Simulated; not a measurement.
# AsLa, PBE: a self-consistent calculation at fixed positions

Program: an electronic-structure code (development build), plane waves with its own PAW datasets. The cell matches entry 9008656 of the Crystallography Open Database, at 1.055 times its volume per atom.

## Input

Lengths are in Å, energies in eV and positions fractional. Keys for the starting density, mixing and convergence are left out.

```yaml
crystal:
  lattice:
    - [0.0, 3.11731, 3.11731]
    - [3.11731, 0.0, 3.11731]
    - [3.11731, 3.11731, 0.0]
  atoms:
    - { symbol: As, position: [0.0, 0.0, 0.0] }
    - { symbol: La, position: [0.5, 0.5, 0.5] }
kpoints:
  mp_grid: { grid: [5, 5, 5], shift: [0.0, 0.0, 0.0] }
magnetization:
  spin_polarized: false
scf:
  occupations: { method: fermi_dirac }
  lower_state_search: "off"
hamiltonian:
  pseudopotentials: { kind: paw }
  xc: pbe
basis:
  ecutwfc: 420
```

## Result

- Free energy: -11109.3480 eV per cell, -5554.6740 eV per atom (its zero depends on the PAW datasets)
- Energy extrapolated to zero smearing: -11109.3395 eV per cell
- Valence electrons: 26
- k-points at the start of the run: 10
- Spin: not polarised

Electrons near each atom are the smooth valence density's integral over a sphere (radii in Å: As 1.40, La 1.40). The spheres may overlap, only waves up to 11 Å⁻¹ are summed, and the values aren't ionic charges.

| Atom | Electrons |
|---|---|
| As 1 | 14.13 |
| La 2 | 8.16 |

Long-wave Fourier components of the smooth valence density, as its integral over the cell times exp(-iG·r), in electrons:

| h k l | d, Å | Re | Im |
|---|---|---|---|
| 0 1 0 | 3.600 | 6.09 | 0.00 |
| 1 0 0 | 3.600 | 6.09 | 0.00 |
| 0 0 1 | 3.600 | 6.09 | 0.00 |
| 1 1 1 | 3.600 | 6.09 | 0.00 |
| 0 1 1 | 3.117 | 14.6 | 0.00 |
| 1 0 1 | 3.117 | 14.6 | 0.00 |
| 1 1 0 | 3.117 | 14.6 | 0.00 |
| 0 1 -1 | 2.204 | 9.81 | 0.00 |
| 1 0 -1 | 2.204 | 9.81 | 0.00 |
| 1 1 2 | 2.204 | 9.81 | 0.00 |
| 1 2 1 | 2.204 | 9.81 | 0.00 |
| 1 -1 0 | 2.204 | 9.81 | 0.00 |
| 2 1 1 | 2.204 | 9.81 | 0.00 |
| 0 2 1 | 1.880 | 5.49 | 0.00 |

This state isn't known to be the ground state.
